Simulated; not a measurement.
# ScCs2Cl6Na, Hartree-Fock: a self-consistent calculation at fixed positions

Program: an electronic-structure code (development build), plane waves with its own PAW datasets. The cell is a known structure type with other elements put in, then strained and with its atoms displaced. It was generated, and needn't be a real material.

## Input

Lengths are in Å, energies in eV and positions fractional. Keys for the starting density, mixing and convergence are left out.

```yaml
crystal:
  lattice:
    - [0.203096, 4.93525, 5.142148]
    - [5.272597, 0.038281, 5.306963]
    - [5.446311, 5.27378, -0.135433]
  atoms:
    - { symbol: Sc, position: [0.482932, 0.543949, 0.463956] }
    - { symbol: Cs, position: [0.206528, 0.284069, 0.257004] }
    - { symbol: Cs, position: [0.726267, 0.768511, 0.776334] }
    - { symbol: Cl, position: [0.721059, 0.293002, 0.246789] }
    - { symbol: Cl, position: [0.256583, 0.720526, 0.284798] }
    - { symbol: Cl, position: [0.259649, 0.735429, 0.73498] }
    - { symbol: Cl, position: [0.738905, 0.27627, 0.740848] }
    - { symbol: Cl, position: [0.275196, 0.260632, 0.701105] }
    - { symbol: Cl, position: [0.73138, 0.774776, 0.23935] }
    - { symbol: Na, position: [0.010561, 0.991642, 0.017362] }
kpoints:
  mp_grid: { grid: [2, 2, 2], shift: [0, 0, 0] }
magnetization:
  spin_polarized: false
scf:
  occupations: { method: fermi_dirac, width: 0.0162 }
hamiltonian:
  pseudopotentials: { kind: paw }
  xc: hf
basis:
  ecutwfc: 420
```

## Result

The hybrid ran on the mesh above. Its free energy and density were then corrected to a 3×3×3 mesh, by adding the change that a PBE run showed between the two meshes.

- Free energy: -21215.3617 eV per cell, -2121.5362 eV per atom (its zero depends on the PAW datasets)
- Valence electrons: 80
- k-points at the start of the run: 8
- Spin: not polarised

Electrons near each atom are the smooth valence density's integral over a sphere (radii in Å: Sc 1.40, Cs 1.40, Cl 1.28, Na 1.40). The spheres may overlap, only waves up to 11 Å⁻¹ are summed, and the values aren't ionic charges.

| Atom | Electrons |
|---|---|
| Sc 1 | 9.60 |
| Cs 2 | 6.67 |
| Cs 3 | 6.67 |
| Cl 4 | 6.34 |
| Cl 5 | 6.51 |
| Cl 6 | 6.33 |
| Cl 7 | 6.29 |
| Cl 8 | 6.31 |
| Cl 9 | 6.33 |
| Na 10 | 8.26 |

Long-wave Fourier components of the smooth valence density, as its integral over the cell times exp(-iG·r), in electrons:

| h k l | d, Å | Re | Im |
|---|---|---|---|
| 0 0 1 | 6.267 | -3.57 | -2.93 |
| 1 1 1 | 6.051 | -2.99 | -1.33 |
| 0 1 0 | 5.988 | -4.94 | 2.85 |
| 1 0 0 | 5.738 | -3.76 | -1.25 |
| 1 1 0 | 5.285 | 15.6 | -0.64 |
| 0 1 1 | 5.247 | 16.2 | 2.74 |
| 1 0 1 | 5.069 | 15.3 | 4.14 |
| 1 1 2 | 3.787 | 12.9 | 1.68 |
| 0 1 -1 | 3.770 | 13.3 | -2.26 |
| 1 2 1 | 3.740 | 13.4 | -3.31 |
| 1 0 -1 | 3.708 | 13.5 | 4.76 |
| 2 1 1 | 3.557 | 12.8 | 1.93 |
| 1 -1 0 | 3.519 | 12.5 | 4.14 |
| 1 1 -1 | 3.241 | 0.29 | 2.36 |

This state isn't known to be the ground state.
